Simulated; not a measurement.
# TiO3Ba, PBE with spin-orbit coupling: a self-consistent calculation at fixed positions

Program: an electronic-structure code (development build), plane waves with its own PAW datasets. The cell is a known structure type with other elements put in, at an estimated volume. It was generated, and needn't be a real material.

## Input

Lengths are in Å, energies in eV and positions fractional. Keys for the starting density, mixing and convergence are left out.

```yaml
crystal:
  lattice:
    - [4.137465, 0.0, 0.0]
    - [0.0, 4.137465, 0.0]
    - [0.0, 0.0, 4.137465]
  atoms:
    - { symbol: Ti, position: [0.5, 0.5, 0.5], spin: 1, spin_axis: [0.0, 0.0, 1.0] }
    - { symbol: O, position: [0.5, 0.5, 0.0] }
    - { symbol: O, position: [0.0, 0.5, 0.5] }
    - { symbol: O, position: [0.5, 0.0, 0.5] }
    - { symbol: Ba, position: [0.0, 0.0, 0.0] }
kpoints:
  mp_grid: { grid: [4, 4, 4], shift: [0.5, 0.5, 0.5] }
magnetization:
  noncollinear: true
  spin_orbit: true
scf:
  occupations: { method: cold, width: 0.0252 }
hamiltonian:
  pseudopotentials: { kind: paw_fr }
  xc: pbe
basis:
  ecutwfc: 420
```

## Result

- Free energy: -10164.1833 eV per cell, -2032.8367 eV per atom (its zero depends on the PAW datasets)
- Energy extrapolated to zero smearing: -10164.1833 eV per cell
- Valence electrons: 40
- k-points at the start of the run: 6
- Spin: spinor wavefunctions, with every site's spin moment under 0.01 μB

Electrons near each atom are the smooth valence density's integral over a sphere (radii in Å: Ti 1.40, O 0.95, Ba 1.40). The spheres may overlap, only waves up to 11 Å⁻¹ are summed, and the values aren't ionic charges.

| Atom | Electrons |
|---|---|
| Ti 1 | 11.22 |
| O 2 | 5.64 |
| O 3 | 5.64 |
| O 4 | 5.64 |
| Ba 5 | 7.38 |

Long-wave Fourier components of the smooth valence density, as its integral over the cell times exp(-iG·r), in electrons:

| h k l | d, Å | Re | Im |
|---|---|---|---|
| 0 0 1 | 4.138 | -8.54 | 0.00 |
| 0 1 0 | 4.138 | -8.54 | 0.00 |
| 1 0 0 | 4.138 | -8.54 | 0.00 |
| 0 1 1 | 2.926 | 5.81 | 0.00 |
| 0 1 -1 | 2.926 | 5.81 | 0.00 |
| 1 0 1 | 2.926 | 5.81 | 0.00 |
| 1 0 -1 | 2.926 | 5.81 | 0.00 |
| 1 1 0 | 2.926 | 5.81 | 0.00 |
| 1 -1 0 | 2.926 | 5.81 | 0.00 |
| 1 1 1 | 2.389 | 7.40 | 0.00 |
| 1 1 -1 | 2.389 | 7.40 | 0.00 |
| 1 -1 1 | 2.389 | 7.40 | 0.00 |
| 1 -1 -1 | 2.389 | 7.40 | 0.00 |
| 0 0 2 | 2.069 | 15.6 | 0.00 |

This state isn't known to be the ground state.
